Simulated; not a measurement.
# Ti6NaS8, PBEsol: a self-consistent calculation at fixed positions

Program: an electronic-structure code (development build), plane waves with its own PAW datasets. The cell is a slab in vacuum. It was generated, and needn't be a real material.

## Input

Lengths are in Å, energies in eV and positions fractional. Keys for the starting density, mixing and convergence are left out.

```yaml
crystal:
  lattice:
    - [6.47678, 0.0, 0.0]
    - [-0.038387, 6.345946, 0.0]
    - [0.0, 0.0, 22.63947994]
  atoms:
    - { symbol: Ti, position: [0.546277, 0.241062, 0.61644367] }
    - { symbol: Ti, position: [0.40437, 0.578206, 0.55884278] }
    - { symbol: Ti, position: [0.22828, 0.423387, 0.37545032] }
    - { symbol: Ti, position: [0.438383, 0.756923, 0.38538937] }
    - { symbol: Ti, position: [0.587988, 0.455638, 0.43916895] }
    - { symbol: Ti, position: [0.758799, 0.613144, 0.62454968] }
    - { symbol: Na, position: [0.997793, 0.008376, 0.50622481] }
    - { symbol: S, position: [0.360436, 0.116485, 0.43185059] }
    - { symbol: S, position: [0.754239, 0.39782, 0.53559382] }
    - { symbol: S, position: [0.114184, 0.767871, 0.60995656] }
    - { symbol: S, position: [0.628285, 0.884846, 0.56984555] }
    - { symbol: S, position: [0.25187, 0.639499, 0.47052164] }
    - { symbol: S, position: [0.868831, 0.24575, 0.39899141] }
    - { symbol: S, position: [0.242651, 0.229674, 0.56435411] }
    - { symbol: S, position: [0.760591, 0.76625, 0.43089164] }
kpoints:
  mp_grid: { grid: [3, 3, 1], shift: [0.0, 0.0, 0.0] }
magnetization:
  spin_polarized: false
scf:
  occupations: { method: cold, width: 0.0193 }
  lower_state_search: "off"
hamiltonian:
  pseudopotentials: { kind: paw }
  xc: pbesol
efield:
  axis: 3
  dipole_correction: true
basis:
  ecutwfc: 420
```

## Result

- Free energy: -23404.4396 eV per cell, -1560.2960 eV per atom (its zero depends on the PAW datasets)
- Energy extrapolated to zero smearing: -23404.4380 eV per cell
- Valence electrons: 129
- k-points at the start of the run: 5
- Spin: not polarised

Electrons near each atom are the smooth valence density's integral over a sphere (radii in Å: Ti 1.40, Na 1.40, S 1.32). The spheres may overlap, only waves up to 11 Å⁻¹ are summed, and the values aren't ionic charges.

| Atom | Electrons |
|---|---|
| Ti 1 | 10.93 |
| Ti 2 | 11.15 |
| Ti 3 | 10.79 |
| Ti 4 | 11.11 |
| Ti 5 | 11.20 |
| Ti 6 | 10.94 |
| Na 7 | 8.36 |
| S 8 | 5.26 |
| S 9 | 5.37 |
| S 10 | 5.21 |
| S 11 | 5.40 |
| S 12 | 5.46 |
| S 13 | 5.20 |
| S 14 | 5.32 |
| S 15 | 5.36 |

Long-wave Fourier components of the smooth valence density, as its integral over the cell times exp(-iG·r), in electrons:

| h k l | d, Å | Re | Im |
|---|---|---|---|
| 0 0 1 | 22.640 | -108 | 0.68 |
| 0 0 2 | 11.320 | 56.7 | -0.88 |
| 0 0 3 | 7.546 | -0.65 | 0.59 |
| 1 0 0 | 6.477 | -25.9 | -1.04 |
| 0 1 0 | 6.346 | -25.3 | 4.42 |
| 1 0 1 | 6.227 | 9.78 | 0.83 |
| 1 0 -1 | 6.227 | 32.4 | 0.95 |
| 0 1 1 | 6.110 | 18.8 | -1.74 |
| 0 1 -1 | 6.110 | 20.6 | -5.28 |
| 0 0 4 | 5.660 | -35.5 | -0.30 |
| 1 0 2 | 5.622 | 5.62 | -0.65 |
| 1 0 -2 | 5.622 | -23.3 | -0.51 |
| 0 1 2 | 5.535 | -5.36 | -1.37 |
| 0 1 -2 | 5.535 | -7.33 | 4.03 |

This state isn't known to be the ground state.
